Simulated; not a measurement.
# Br4Be2, a composed functional: a self-consistent calculation at fixed positions

Program: an electronic-structure code (development build), plane waves with its own PAW datasets. The cell is strained, with displaced atoms. It was generated, and needn't be a real material.

## Input

Lengths are in Å, energies in eV and positions fractional. Keys for the starting density, mixing and convergence are left out.

```yaml
crystal:
  lattice:
    - [-0.11524, 0.013665, 5.327184]
    - [5.331825, 0.079821, -0.115781]
    - [2.798101, 5.151718, -2.708656]
  atoms:
    - { symbol: Br, position: [0.117217, 0.115388, 0.237181] }
    - { symbol: Br, position: [0.871945, 0.948631, 0.733787] }
    - { symbol: Br, position: [0.368317, 0.356849, 0.75753] }
    - { symbol: Br, position: [0.600807, 0.722323, 0.210812] }
    - { symbol: Be, position: [0.17837, 0.022926, 0.946191] }
    - { symbol: Be, position: [0.769588, 0.981756, 0.031116] }
kpoints:
  mp_grid: { grid: [4, 4, 4], shift: [0.5, 0.5, 0.0] }
magnetization:
  spin_polarized: false
scf:
  occupations: { method: fermi_dirac }
  lower_state_search: "off"
hamiltonian:
  pseudopotentials: { kind: paw }
  xc: { exchange: r2scan, correlation: pbe }
basis:
  ecutwfc: 500
```

## Result

- Free energy: -11361.9727 eV per cell, -1893.6621 eV per atom (its zero depends on the PAW datasets)
- Energy extrapolated to zero smearing: -11361.9727 eV per cell
- Valence electrons: 32
- k-points at the start of the run: 32
- Spin: not polarised

Electrons near each atom are the smooth valence density's integral over a sphere (radii in Å: Br 1.40, Be 1.31). The spheres may overlap, only waves up to 11 Å⁻¹ are summed, and the values aren't ionic charges.

| Atom | Electrons |
|---|---|
| Br 1 | 6.24 |
| Br 2 | 6.37 |
| Br 3 | 6.23 |
| Br 4 | 6.38 |
| Be 5 | 2.77 |
| Be 6 | 2.66 |

Long-wave Fourier components of the smooth valence density, as its integral over the cell times exp(-iG·r), in electrons:

| h k l | d, Å | Re | Im |
|---|---|---|---|
| 0 0 1 | 5.117 | 3.76 | 0.34 |
| 0 1 1 | 4.783 | 5.46 | -0.64 |
| 1 0 0 | 4.734 | 0.34 | -0.42 |
| 1 0 -1 | 4.711 | -0.86 | -0.32 |
| 0 1 0 | 4.668 | 6.48 | -0.80 |
| 1 -1 -1 | 3.850 | 0.03 | -0.25 |
| 1 1 0 | 3.686 | 0.01 | 0.03 |
| 1 -1 -2 | 3.102 | -12.2 | -1.22 |
| 1 -1 0 | 3.051 | 11.2 | 3.25 |
| 1 1 1 | 3.026 | -11.0 | 0.85 |
| 1 1 -1 | 2.956 | 9.92 | -2.67 |
| 0 1 2 | 2.912 | -0.49 | 0.05 |
| 1 0 1 | 2.880 | -0.26 | 0.30 |
| 1 0 -2 | 2.864 | -1.39 | 0.18 |

This state isn't known to be the ground state.
